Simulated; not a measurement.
# Ru2K2O8, r2SCAN: a self-consistent calculation at fixed positions

Program: an electronic-structure code (development build), plane waves with its own PAW datasets. The cell is strained, with displaced atoms. It was generated, and needn't be a real material.

## Input

Lengths are in Å, energies in eV and positions fractional. Keys for the starting density, mixing and convergence are left out.

```yaml
crystal:
  lattice:
    - [0.000296, 5.68709, 0.001935]
    - [5.68588, 0.000296, -0.000465]
    - [2.843627, 2.841452, -6.57934]
  atoms:
    - { symbol: Ru, position: [0.000588, 0.997543, 0.997276] }
    - { symbol: Ru, position: [0.745749, 0.242834, 0.503191] }
    - { symbol: K, position: [0.499941, 0.497258, 0.006966] }
    - { symbol: K, position: [0.247805, 0.739412, 0.502627] }
    - { symbol: O, position: [0.187489, 0.325796, 0.847602] }
    - { symbol: O, position: [0.063474, 0.202348, 0.353327] }
    - { symbol: O, position: [0.959327, 0.824767, 0.8484] }
    - { symbol: O, position: [0.582738, 0.449832, 0.340199] }
    - { symbol: O, position: [0.559848, 0.930707, 0.652227] }
    - { symbol: O, position: [0.68063, 0.044742, 0.149479] }
    - { symbol: O, position: [0.793739, 0.420344, 0.643976] }
    - { symbol: O, position: [0.169019, 0.812345, 0.145351] }
kpoints:
  mp_grid: { grid: [4, 4, 3], shift: [0.0, 0.0, 0.0] }
magnetization:
  spin_polarized: false
scf:
  occupations: { method: fermi_dirac, width: 0.0145 }
  lower_state_search: "off"
hamiltonian:
  pseudopotentials: { kind: paw }
  xc: r2scan
basis:
  ecutwfc: 500
```

## Result

- Free energy: -19406.6556 eV per cell, -1617.2213 eV per atom (its zero depends on the PAW datasets)
- Energy extrapolated to zero smearing: -19406.6497 eV per cell
- Valence electrons: 98
- k-points at the start of the run: 26
- Spin: not polarised

Electrons near each atom are the smooth valence density's integral over a sphere (radii in Å: Ru 1.40, K 1.40, O 0.95). The spheres may overlap, only waves up to 11 Å⁻¹ are summed, and the values aren't ionic charges.

| Atom | Electrons |
|---|---|
| Ru 1 | 15.93 |
| Ru 2 | 16.02 |
| K 3 | 7.84 |
| K 4 | 7.84 |
| O 5 | 5.52 |
| O 6 | 5.55 |
| O 7 | 5.54 |
| O 8 | 5.50 |
| O 9 | 5.58 |
| O 10 | 5.53 |
| O 11 | 5.55 |
| O 12 | 5.57 |

Long-wave Fourier components of the smooth valence density, as its integral over the cell times exp(-iG·r), in electrons:

| h k l | d, Å | Re | Im |
|---|---|---|---|
| 0 0 1 | 6.580 | 0.12 | 0.27 |
| 1 0 0 | 5.222 | 9.99 | 10.1 |
| 0 1 1 | 5.220 | 9.49 | 10.4 |
| 0 1 0 | 5.219 | 9.76 | -9.43 |
| 1 0 1 | 5.219 | 10.0 | -9.19 |
| 1 1 1 | 4.021 | -0.45 | -1.20 |
| 1 -1 0 | 4.021 | -0.19 | 0.32 |
| 1 0 -1 | 3.475 | 12.0 | -13.5 |
| 0 1 2 | 3.474 | 12.3 | -11.7 |
| 0 1 -1 | 3.473 | 12.4 | 12.3 |
| 1 0 2 | 3.472 | 13.3 | 13.3 |
| 1 -1 -1 | 3.432 | 32.5 | -0.26 |
| 1 1 0 | 3.432 | 32.6 | 1.09 |
| 1 1 2 | 3.431 | 32.5 | 0.14 |

This state isn't known to be the ground state.
